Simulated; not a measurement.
# Tb3In3Rh3, r2SCAN: a self-consistent calculation at fixed positions

Program: an electronic-structure code (development build), plane waves with its own PAW datasets. The cell matches entry 1534765 of the Crystallography Open Database, at 0.980 times its volume per atom.

## Input

Lengths are in Å, energies in eV and positions fractional. Keys for the starting density, mixing and convergence are left out.

```yaml
crystal:
  lattice:
    - [7.43025582, 0.0, 0.0]
    - [-3.71512791, 6.43479028, 0.0]
    - [0.0, 0.0, 3.87803726]
  atoms:
    - { symbol: Tb, position: [0.59278, 0.0, 0.5] }
    - { symbol: Tb, position: [0.40722, 0.40722, 0.5] }
    - { symbol: Tb, position: [0.0, 0.59278, 0.5] }
    - { symbol: In, position: [0.2555, 0.0, 0.0] }
    - { symbol: In, position: [0.7445, 0.7445, 0.0] }
    - { symbol: In, position: [0.0, 0.2555, 0.0] }
    - { symbol: Rh, position: [0.0, 0.0, 0.5] }
    - { symbol: Rh, position: [0.3333, 0.6667, 0.0] }
    - { symbol: Rh, position: [0.6667, 0.3333, 0.0] }
kpoints:
  mp_grid: { grid: [3, 3, 5], shift: [0.0, 0.0, 0.0] }
magnetization:
  spin_polarized: true
scf:
  occupations: { method: gaussian, width: 0.1302 }
hamiltonian:
  pseudopotentials: { kind: paw }
  xc: r2scan
basis:
  ecutwfc: 500
```

## Result

- Free energy: -65959.3221 eV per cell, -7328.8136 eV per atom (its zero depends on the PAW datasets)
- Energy extrapolated to zero smearing: -65959.2874 eV per cell
- Valence electrons: 147
- k-points at the start of the run: 23 (the crystal's symmetry wasn't imposed)
- Spin: collinear
- Total spin moment of the cell: about 6.2 μB

Electrons near each atom are the smooth valence density's integral over a sphere (radii in Å: Tb 1.40, In 1.40, Rh 1.40). The spheres may overlap, only waves up to 11 Å⁻¹ are summed, and the values aren't ionic charges. The spin moments are the program's own, from other spheres that don't overlap.

| Atom | Electrons | Spin moment, μB |
|---|---|---|
| Tb 1 | 16.77 | -6.02 |
| Tb 2 | 16.77 | 6.03 |
| Tb 3 | 16.77 | 6.03 |
| In 4 | 11.68 | 0.01 |
| In 5 | 11.68 | 0.00 |
| In 6 | 11.69 | 0.00 |
| Rh 7 | 16.46 | 0.01 |
| Rh 8 | 16.37 | -0.02 |
| Rh 9 | 16.37 | -0.02 |

Long-wave Fourier components of the smooth valence density, as its integral over the cell times exp(-iG·r), in electrons:

| h k l | d, Å | Re | Im |
|---|---|---|---|
| 1 0 0 | 6.435 | -0.56 | 0.00 |
| 1 -1 0 | 6.435 | -0.58 | 0.00 |
| 0 1 0 | 6.435 | -0.56 | 0.00 |
| 0 0 1 | 3.878 | -0.43 | 0.00 |
| 2 -1 0 | 3.715 | 11.1 | -8.39 |
| 1 1 0 | 3.715 | 11.1 | 8.39 |
| 1 -2 0 | 3.715 | 11.1 | 8.39 |
| 1 0 1 | 3.321 | -7.48 | 0.00 |
| 1 0 -1 | 3.321 | -7.48 | 0.00 |
| 1 -1 1 | 3.321 | -7.49 | 0.00 |
| 1 -1 -1 | 3.321 | -7.49 | 0.00 |
| 0 1 1 | 3.321 | -7.48 | 0.00 |
| 0 1 -1 | 3.321 | -7.48 | 0.00 |
| 2 0 0 | 3.217 | 13.6 | 0.00 |

This state isn't known to be the ground state. An open f shell has many self-consistent states, and a run often ends in a higher one.
